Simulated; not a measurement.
# CoSe4SnCu2S, r2SCAN: a self-consistent calculation at fixed positions

Program: an electronic-structure code (development build), plane waves with its own PAW datasets. The cell is a crystal's, with a point defect. It was generated, and needn't be a real material.

## Input

Lengths are in Å, energies in eV and positions fractional. Keys for the starting density, mixing and convergence are left out.

```yaml
crystal:
  lattice:
    - [-0.010728, 6.067174, -0.001379]
    - [6.078105, -0.010728, 0.003577]
    - [3.030118, 3.0296, -6.07159]
  atoms:
    - { symbol: Co, position: [0.982233, 0.046888, 0.999807] }
    - { symbol: Se, position: [0.334109, 0.381327, 0.764487] }
    - { symbol: Se, position: [0.613541, 0.112102, 0.238276] }
    - { symbol: Se, position: [0.885493, 0.91879, 0.737728] }
    - { symbol: Se, position: [0.103578, 0.654597, 0.242581] }
    - { symbol: Sn, position: [0.471983, 0.426252, 0.022259] }
    - { symbol: Cu, position: [0.765915, 0.306706, 0.458948] }
    - { symbol: Cu, position: [0.22612, 0.730831, 0.486323] }
    - { symbol: S, position: [0.509984, 0.007087, 0.97821] }
kpoints:
  mp_grid: { grid: [4, 4, 3], shift: [0.0, 0.0, 0.5] }
magnetization:
  spin_polarized: false
scf:
  occupations: { method: fermi_dirac, width: 0.0183 }
  lower_state_search: "off"
hamiltonian:
  pseudopotentials: { kind: paw }
  xc: r2scan
basis:
  ecutwfc: 500
```

## Result

- Free energy: -47246.5048 eV per cell, -5249.6116 eV per atom (its zero depends on the PAW datasets)
- Energy extrapolated to zero smearing: -47246.5014 eV per cell
- Valence electrons: 139
- k-points at the start of the run: 26
- Spin: not polarised

Electrons near each atom are the smooth valence density's integral over a sphere (radii in Å: Co 1.39, Se 1.40, Sn 1.40, Cu 1.40, S 1.32). The spheres may overlap, only waves up to 11 Å⁻¹ are summed, and the values aren't ionic charges.

| Atom | Electrons |
|---|---|
| Co 1 | 16.34 |
| Se 2 | 15.06 |
| Se 3 | 15.16 |
| Se 4 | 14.85 |
| Se 5 | 15.00 |
| Sn 6 | 12.28 |
| Cu 7 | 18.15 |
| Cu 8 | 18.24 |
| S 9 | 5.25 |

Long-wave Fourier components of the smooth valence density, as its integral over the cell times exp(-iG·r), in electrons:

| h k l | d, Å | Re | Im |
|---|---|---|---|
| 0 0 1 | 6.073 | -0.55 | -6.98 |
| 0 1 0 | 5.438 | 5.55 | -8.90 |
| 0 1 1 | 5.433 | 17.3 | -9.62 |
| 1 0 1 | 5.429 | -0.27 | 2.04 |
| 1 0 0 | 5.427 | 7.82 | -2.07 |
| 1 -1 0 | 4.302 | -13.4 | 0.76 |
| 1 1 1 | 4.286 | -12.0 | 4.29 |
| 1 -1 1 | 3.512 | 35.5 | 56.7 |
| 1 -1 -1 | 3.508 | 57.5 | -42.6 |
| 1 1 0 | 3.503 | 46.4 | 47.0 |
| 1 1 2 | 3.501 | 50.2 | -39.0 |
| 0 1 -1 | 3.371 | 12.2 | -12.8 |
| 1 0 2 | 3.368 | 0.23 | 1.15 |
| 0 1 2 | 3.368 | 3.23 | -9.00 |

This state isn't known to be the ground state.
